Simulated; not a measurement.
# Sn2Rb3Au7Cs, r2SCAN: a self-consistent calculation at fixed positions

Program: an electronic-structure code (development build), plane waves with its own PAW datasets. The cell is a crystal's, with a point defect. It was generated, and needn't be a real material.

## Input

Lengths are in Å, energies in eV and positions fractional. Keys for the starting density, mixing and convergence are left out.

```yaml
crystal:
  lattice:
    - [6.815565, 0.025701, -0.049662]
    - [-3.385524, 5.941168, -0.024015]
    - [-3.47117, 1.891405, 9.868832]
  atoms:
    - { symbol: Sn, position: [0.440766, 0.556721, 0.345456] }
    - { symbol: Sn, position: [0.498112, 0.436468, 0.620446] }
    - { symbol: Rb, position: [0.801606, 0.148635, 0.42691] }
    - { symbol: Rb, position: [0.157923, 0.804153, 0.566364] }
    - { symbol: Au, position: [0.963928, 0.97224, 0.966885] }
    - { symbol: Au, position: [0.756046, 0.186107, 0.772713] }
    - { symbol: Au, position: [0.802211, 0.841495, 0.757973] }
    - { symbol: Au, position: [0.203212, 0.2143, 0.762591] }
    - { symbol: Au, position: [0.257796, 0.768238, 0.250205] }
    - { symbol: Au, position: [0.800927, 0.758286, 0.246168] }
    - { symbol: Au, position: [0.216016, 0.200792, 0.218822] }
    - { symbol: Cs, position: [0.687626, 0.321665, 0.071559] }
    - { symbol: Rb, position: [0.364661, 0.712673, 0.949123] }
kpoints:
  mp_grid: { grid: [3, 3, 2], shift: [0.5, 0.5, 0.5] }
magnetization:
  spin_polarized: false
scf:
  occupations: { method: fermi_dirac }
  lower_state_search: "off"
hamiltonian:
  pseudopotentials: { kind: paw }
  xc: r2scan
basis:
  ecutwfc: 500
```

## Result

- Free energy: -119742.9584 eV per cell, -9210.9968 eV per atom (its zero depends on the PAW datasets)
- Energy extrapolated to zero smearing: -119742.8957 eV per cell
- Valence electrons: 197
- k-points at the start of the run: 9
- Spin: not polarised

Electrons near each atom are the smooth valence density's integral over a sphere (radii in Å: Sn 1.40, Rb 1.40, Au 1.40, Cs 1.40). The spheres may overlap, only waves up to 11 Å⁻¹ are summed, and the values aren't ionic charges.

| Atom | Electrons |
|---|---|
| Sn 1 | 12.87 |
| Sn 2 | 12.34 |
| Rb 3 | 7.46 |
| Rb 4 | 7.46 |
| Au 5 | 18.02 |
| Au 6 | 17.93 |
| Au 7 | 18.07 |
| Au 8 | 17.95 |
| Au 9 | 18.13 |
| Au 10 | 17.85 |
| Au 11 | 17.81 |
| Cs 12 | 6.69 |
| Rb 13 | 7.46 |

Long-wave Fourier components of the smooth valence density, as its integral over the cell times exp(-iG·r), in electrons:

| h k l | d, Å | Re | Im |
|---|---|---|---|
| 0 0 1 | 9.858 | 9.69 | 0.83 |
| 0 1 0 | 5.855 | 23.4 | 4.11 |
| 1 0 0 | 5.795 | 10.9 | 0.15 |
| 1 -1 -1 | 5.787 | 15.5 | -4.72 |
| 1 0 -1 | 5.546 | 47.6 | -2.29 |
| 0 1 1 | 5.492 | 53.4 | 14.6 |
| 1 -1 0 | 5.468 | 52.9 | 10.4 |
| 0 0 2 | 4.929 | -64.8 | 7.02 |
| 0 1 -1 | 4.674 | -7.66 | -16.2 |
| 1 -1 -2 | 4.620 | -0.36 | -3.15 |
| 1 0 1 | 4.582 | -7.08 | 11.2 |
| 1 0 -2 | 4.233 | 6.73 | -1.56 |
| 1 -1 1 | 4.167 | -1.57 | 7.01 |
| 0 1 2 | 4.162 | -13.3 | 11.6 |

This state isn't known to be the ground state.
